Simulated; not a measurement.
# CmAs, r2SCAN +U with spin-orbit coupling: a self-consistent calculation at fixed positions

Program: an electronic-structure code (development build), plane waves with its own PAW datasets. The cell matches entry 1008976 of the Crystallography Open Database, at 1.026 times its volume per atom.

## Input

Lengths are in Å, energies in eV and positions fractional. Keys for the starting density, mixing and convergence are left out.

```yaml
crystal:
  lattice:
    - [0.0, 2.975726, 2.975726]
    - [2.975726, 0.0, 2.975726]
    - [2.975726, 2.975726, 0.0]
  atoms:
    - { symbol: Cm, position: [0.5, 0.5, 0.5] }
    - { symbol: As, position: [0.0, 0.0, 0.0] }
kpoints:
  mp_grid: { grid: [5, 5, 5], shift: [0.0, 0.0, 0.0] }
magnetization:
  noncollinear: true
  spin_orbit: true
scf:
  occupations: { method: gaussian, width: 0.1902 }
hamiltonian:
  pseudopotentials: { kind: paw_fr }
  xc: r2scan
  hubbard:
    projectors: all-electron-ortho-atomic
    sites: [{ species: Cm, l: f, u: 2.36, j: 0.55 }]
basis:
  ecutwfc: 500
```

## Result

- Free energy: -21035.6198 eV per cell, -10517.8099 eV per atom (its zero depends on the PAW datasets)
- Energy extrapolated to zero smearing: -21035.5736 eV per cell
- Valence electrons: 33
- k-points at the start of the run: 63 (the crystal's symmetry wasn't imposed)
- Spin: spinor wavefunctions, with every site's spin moment under 0.01 μB

Electrons near each atom are the smooth valence density's integral over a sphere (radii in Å: Cm 1.40, As 1.40). The spheres may overlap, only waves up to 11 Å⁻¹ are summed, and the values aren't ionic charges.

| Atom | Electrons |
|---|---|
| Cm 1 | 15.27 |
| As 2 | 14.29 |

Eigenvalues of the Hubbard occupation matrices (spin and orbital together):

- Cm 1 5f: 0.01 0.01 0.03 0.03 0.03 0.03 0.53 0.53 0.99 0.99 0.99 0.99 0.99 0.99

Long-wave Fourier components of the smooth valence density, as its integral over the cell times exp(-iG·r), in electrons:

| h k l | d, Å | Re | Im |
|---|---|---|---|
| 0 1 0 | 3.436 | 0.23 | 0.00 |
| 1 0 0 | 3.436 | 0.23 | 0.00 |
| 0 0 1 | 3.436 | 0.23 | 0.00 |
| 1 1 1 | 3.436 | 0.25 | 0.00 |
| 0 1 1 | 2.976 | 19.5 | 0.00 |
| 1 0 1 | 2.976 | 19.5 | 0.00 |
| 1 1 0 | 2.976 | 19.5 | 0.00 |
| 0 1 -1 | 2.104 | 13.4 | 0.00 |
| 1 0 -1 | 2.104 | 13.4 | 0.00 |
| 1 1 2 | 2.104 | 13.5 | 0.00 |
| 1 2 1 | 2.104 | 13.5 | 0.00 |
| 1 -1 0 | 2.104 | 13.4 | 0.00 |
| 2 1 1 | 2.104 | 13.5 | 0.00 |
| 0 2 1 | 1.794 | 1.85 | 0.00 |

A later search on this cell and these settings reached a state 1843 meV per atom lower, so the state above isn't the ground state. An open f shell has many self-consistent states, and a run often ends in a higher one.
